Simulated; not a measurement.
# B4Si2W, r2SCAN: a self-consistent calculation at fixed positions

Program: an electronic-structure code (development build), plane waves with its own PAW datasets. The cell is a stack of two films. It was generated, and needn't be a real material.

## Input

Lengths are in Å, energies in eV and positions fractional. Keys for the starting density, mixing and convergence are left out.

```yaml
crystal:
  lattice:
    - [2.761837, -0.003171, 0.020892]
    - [0.837918, -3.767059, -0.00986]
    - [0.055184, 0.029753, 7.090988]
  atoms:
    - { symbol: B, position: [0.336405, 0.929162, 0.058135] }
    - { symbol: B, position: [0.797205, 0.940593, 0.247796] }
    - { symbol: B, position: [0.810725, 0.449054, 0.112663] }
    - { symbol: B, position: [0.317068, 0.452704, 0.308629] }
    - { symbol: Si, position: [0.474237, 0.225857, 0.711139] }
    - { symbol: Si, position: [0.7074, 0.672465, 0.887913] }
    - { symbol: W, position: [0.158095, 0.791822, 0.502147] }
kpoints:
  mp_grid: { grid: [7, 5, 3], shift: [0.0, 0.5, 0.0] }
magnetization:
  spin_polarized: true
scf:
  occupations: { method: fermi_dirac }
hamiltonian:
  pseudopotentials: { kind: paw }
  xc: r2scan
basis:
  ecutwfc: 500
```

## Result

- Free energy: -12291.7182 eV per cell, -1755.9597 eV per atom (its zero depends on the PAW datasets)
- Energy extrapolated to zero smearing: -12291.6730 eV per cell
- Valence electrons: 34
- k-points at the start of the run: 53
- Spin: collinear, with every site's spin moment under 0.01 μB

Electrons near each atom are the smooth valence density's integral over a sphere (radii in Å: B 1.15, Si 1.40, W 1.40). The spheres may overlap, only waves up to 11 Å⁻¹ are summed, and the values aren't ionic charges.

| Atom | Electrons |
|---|---|
| B 1 | 3.10 |
| B 2 | 3.01 |
| B 3 | 3.03 |
| B 4 | 3.17 |
| Si 5 | 3.71 |
| Si 6 | 4.44 |
| W 7 | 13.04 |

Long-wave Fourier components of the smooth valence density, as its integral over the cell times exp(-iG·r), in electrons:

| h k l | d, Å | Re | Im |
|---|---|---|---|
| 0 0 1 | 7.090 | -7.18 | -2.32 |
| 0 1 0 | 3.766 | 1.62 | 9.10 |
| 0 0 2 | 3.545 | 6.29 | -1.01 |
| 0 1 -1 | 3.338 | -2.49 | -6.50 |
| 0 1 1 | 3.314 | -1.32 | -5.95 |
| 1 0 0 | 2.695 | 2.20 | -4.64 |
| 0 1 -2 | 2.592 | 2.28 | 7.54 |
| 0 1 2 | 2.570 | 1.12 | 5.86 |
| 1 0 1 | 2.533 | -3.15 | 5.09 |
| 1 0 -1 | 2.505 | -3.47 | 6.19 |
| 1 1 0 | 2.461 | 4.85 | 1.82 |
| 0 0 3 | 2.363 | -4.33 | -0.04 |
| 1 1 1 | 2.332 | -4.69 | -3.94 |
| 1 1 -1 | 2.317 | -5.95 | -3.51 |

This state isn't known to be the ground state.
